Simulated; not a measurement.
# Pb2CoTeF6, PBE: a self-consistent calculation at fixed positions

Program: an electronic-structure code (development build), plane waves with its own PAW datasets. The cell is a known structure type with other elements put in, at an estimated volume. It was generated, and needn't be a real material.

## Input

Lengths are in Å, energies in eV and positions fractional. Keys for the starting density, mixing and convergence are left out.

```yaml
crystal:
  lattice:
    - [-2.978127, 2.978127, 4.210443]
    - [2.978127, -2.978127, 4.210443]
    - [2.978127, 2.978127, -4.210443]
  atoms:
    - { symbol: Pb, position: [0.25, 0.75, 0.5] }
    - { symbol: Pb, position: [0.75, 0.25, 0.5] }
    - { symbol: Co, position: [0.0, 0.0, 0.0] }
    - { symbol: Te, position: [0.5, 0.5, 0.0] }
    - { symbol: F, position: [0.26145, 0.26145, 0.5229] }
    - { symbol: F, position: [0.26145, 0.73855, 0.0] }
    - { symbol: F, position: [0.73855, 0.73855, 0.4771] }
    - { symbol: F, position: [0.73855, 0.26145, 0.0] }
    - { symbol: F, position: [0.2596, 0.2596, 0.0] }
    - { symbol: F, position: [0.7404, 0.7404, 0.0] }
kpoints:
  mp_grid: { grid: [4, 4, 4], shift: [0.0, 0.0, 0.0] }
magnetization:
  spin_polarized: false
scf:
  occupations: { method: fermi_dirac, width: 0.0572 }
  lower_state_search: "off"
hamiltonian:
  pseudopotentials: { kind: paw }
  xc: pbe
basis:
  ecutwfc: 420
```

## Result

- Free energy: -40760.8698 eV per cell, -4076.0870 eV per atom (its zero depends on the PAW datasets)
- Energy extrapolated to zero smearing: -40760.8230 eV per cell
- Valence electrons: 103
- k-points at the start of the run: 13
- Spin: not polarised

Electrons near each atom are the smooth valence density's integral over a sphere (radii in Å: Pb 1.40, Co 1.39, Te 1.40, F 0.96). The spheres may overlap, only waves up to 11 Å⁻¹ are summed, and the values aren't ionic charges.

| Atom | Electrons |
|---|---|
| Pb 1 | 11.84 |
| Pb 2 | 11.84 |
| Co 3 | 16.22 |
| Te 4 | 14.63 |
| F 5 | 6.73 |
| F 6 | 6.73 |
| F 7 | 6.73 |
| F 8 | 6.73 |
| F 9 | 6.72 |
| F 10 | 6.72 |

Long-wave Fourier components of the smooth valence density, as its integral over the cell times exp(-iG·r), in electrons:

| h k l | d, Å | Re | Im |
|---|---|---|---|
| 0 1 0 | 4.863 | -0.05 | 0.00 |
| 0 1 -1 | 4.863 | -0.05 | 0.00 |
| 1 0 0 | 4.863 | -0.05 | 0.00 |
| 1 0 -1 | 4.863 | -0.05 | 0.00 |
| 0 0 1 | 4.212 | 18.8 | 0.00 |
| 1 -1 0 | 4.212 | 18.8 | 0.00 |
| 1 1 -1 | 4.210 | 18.8 | 0.00 |
| 1 -1 1 | 2.978 | 25.9 | 0.00 |
| 1 -1 -1 | 2.978 | 25.9 | 0.00 |
| 0 2 -1 | 2.978 | 25.8 | 0.00 |
| 1 1 0 | 2.978 | 25.8 | 0.00 |
| 1 1 -2 | 2.978 | 25.8 | 0.00 |
| 2 0 -1 | 2.978 | 25.8 | 0.00 |
| 0 1 1 | 2.540 | 4.35 | 0.00 |

This state isn't known to be the ground state.
